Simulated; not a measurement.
# SrGa4, PBEsol: a self-consistent calculation at fixed positions

Program: an electronic-structure code (development build), plane waves with its own PAW datasets. The cell is a slab in vacuum. It was generated, and needn't be a real material.

## Input

Lengths are in Å, energies in eV and positions fractional. Keys for the starting density, mixing and convergence are left out.

```yaml
crystal:
  lattice:
    - [4.297731, 0.0, 0.0]
    - [2.132219, 5.907605, 0.0]
    - [0.0, 0.0, 19.91037043]
  atoms:
    - { symbol: Sr, position: [0.864732, 0.249875, 0.5730868] }
    - { symbol: Ga, position: [0.131693, 0.682042, 0.53846222] }
    - { symbol: Ga, position: [0.725347, 0.497643, 0.4269132] }
    - { symbol: Ga, position: [0.340789, 0.301197, 0.44566809] }
    - { symbol: Ga, position: [0.581872, 0.809489, 0.49810488] }
kpoints:
  mp_grid: { grid: [5, 3, 1], shift: [0.0, 0.5, 0.0] }
magnetization:
  spin_polarized: false
scf:
  occupations: { method: fermi_dirac }
  lower_state_search: "off"
hamiltonian:
  pseudopotentials: { kind: paw }
  xc: pbesol
efield:
  axis: 3
  dipole_correction: true
  amplitude: -0.105
basis:
  ecutwfc: 420
```

## Result

- Free energy: -18463.6222 eV per cell, -3692.7244 eV per atom (its zero depends on the PAW datasets)
- Energy extrapolated to zero smearing: -18463.5671 eV per cell
- Valence electrons: 62
- k-points at the start of the run: 8
- Spin: not polarised

Electrons near each atom are the smooth valence density's integral over a sphere (radii in Å: Sr 1.40, Ga 1.40). The spheres may overlap, only waves up to 11 Å⁻¹ are summed, and the values aren't ionic charges.

| Atom | Electrons |
|---|---|
| Sr 1 | 7.99 |
| Ga 2 | 12.01 |
| Ga 3 | 12.07 |
| Ga 4 | 11.94 |
| Ga 5 | 12.15 |

Long-wave Fourier components of the smooth valence density, as its integral over the cell times exp(-iG·r), in electrons:

| h k l | d, Å | Re | Im |
|---|---|---|---|
| 0 0 1 | 19.910 | -57.8 | -2.80 |
| 0 0 2 | 9.955 | 46.4 | 5.08 |
| 0 0 3 | 6.637 | -31.0 | -6.28 |
| 0 1 0 | 5.908 | -15.9 | 2.67 |
| 0 1 1 | 5.664 | 11.3 | 1.28 |
| 0 1 -1 | 5.664 | 17.1 | -8.83 |
| 0 1 2 | 5.080 | -3.75 | -2.07 |
| 0 1 -2 | 5.080 | -15.4 | 15.5 |
| 0 0 4 | 4.978 | 15.1 | 6.00 |
| 0 1 3 | 4.413 | -5.41 | -0.27 |
| 0 1 -3 | 4.413 | 11.8 | -20.9 |
| 1 0 0 | 4.043 | -5.23 | 3.47 |
| 1 1 0 | 4.035 | -4.25 | -3.06 |
| 0 0 5 | 3.982 | -1.74 | -4.23 |

This state isn't known to be the ground state.
